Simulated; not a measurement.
# EuPb2Cd2, PBE: a self-consistent calculation at fixed positions

Program: an electronic-structure code (development build), plane waves with its own PAW datasets. The cell is a known structure type with other elements put in, then strained and with its atoms displaced. It was generated, and needn't be a real material.

## Input

Lengths are in Å, energies in eV and positions fractional. Keys for the starting density, mixing and convergence are left out.

```yaml
crystal:
  lattice:
    - [5.03837, -0.037573, -0.011233]
    - [-2.551724, 4.319632, 0.044776]
    - [-0.018448, 0.074262, 8.099649]
  atoms:
    - { symbol: Eu, position: [0.070014, 0.067475, 0.027454] }
    - { symbol: Pb, position: [0.682258, 0.36093, 0.236995] }
    - { symbol: Pb, position: [0.346852, 0.647574, 0.711001] }
    - { symbol: Cd, position: [0.665387, 0.349268, 0.618049] }
    - { symbol: Cd, position: [0.342214, 0.69897, 0.398138] }
kpoints:
  mp_grid: { grid: [4, 4, 3], shift: [0.0, 0.5, 0.0] }
magnetization:
  spin_polarized: false
scf:
  occupations: { method: fermi_dirac }
  lower_state_search: "off"
hamiltonian:
  pseudopotentials: { kind: paw }
  xc: pbe
basis:
  ecutwfc: 420
```

## Result

- Free energy: -49081.0619 eV per cell, -9816.2124 eV per atom (its zero depends on the PAW datasets)
- Energy extrapolated to zero smearing: -49080.5753 eV per cell
- Valence electrons: 85
- k-points at the start of the run: 24
- Spin: not polarised

Electrons near each atom are the smooth valence density's integral over a sphere (radii in Å: Eu 1.40, Pb 1.40, Cd 1.40). The spheres may overlap, only waves up to 11 Å⁻¹ are summed, and the values aren't ionic charges.

| Atom | Electrons |
|---|---|
| Eu 1 | 14.64 |
| Pb 2 | 12.09 |
| Pb 3 | 12.15 |
| Cd 4 | 18.68 |
| Cd 5 | 18.76 |

Long-wave Fourier components of the smooth valence density, as its integral over the cell times exp(-iG·r), in electrons:

| h k l | d, Å | Re | Im |
|---|---|---|---|
| 0 0 1 | 8.099 | -15.8 | -1.52 |
| 1 -1 0 | 4.376 | -11.9 | -1.86 |
| 1 0 0 | 4.319 | -15.9 | -3.95 |
| 0 1 0 | 4.300 | -15.9 | -2.55 |
| 0 0 2 | 4.049 | -0.96 | -10.8 |
| 1 -1 -1 | 3.871 | 24.3 | -3.04 |
| 1 -1 1 | 3.829 | 23.7 | -1.59 |
| 0 1 1 | 3.827 | 23.7 | -14.0 |
| 1 0 1 | 3.820 | 22.0 | -5.10 |
| 1 0 -1 | 3.802 | 25.3 | 1.62 |
| 0 1 -1 | 3.769 | 19.3 | -5.05 |
| 1 -1 -2 | 2.991 | 31.6 | 6.47 |
| 0 1 2 | 2.975 | -7.47 | 2.99 |
| 1 0 2 | 2.962 | 31.1 | -7.98 |

This state isn't known to be the ground state.
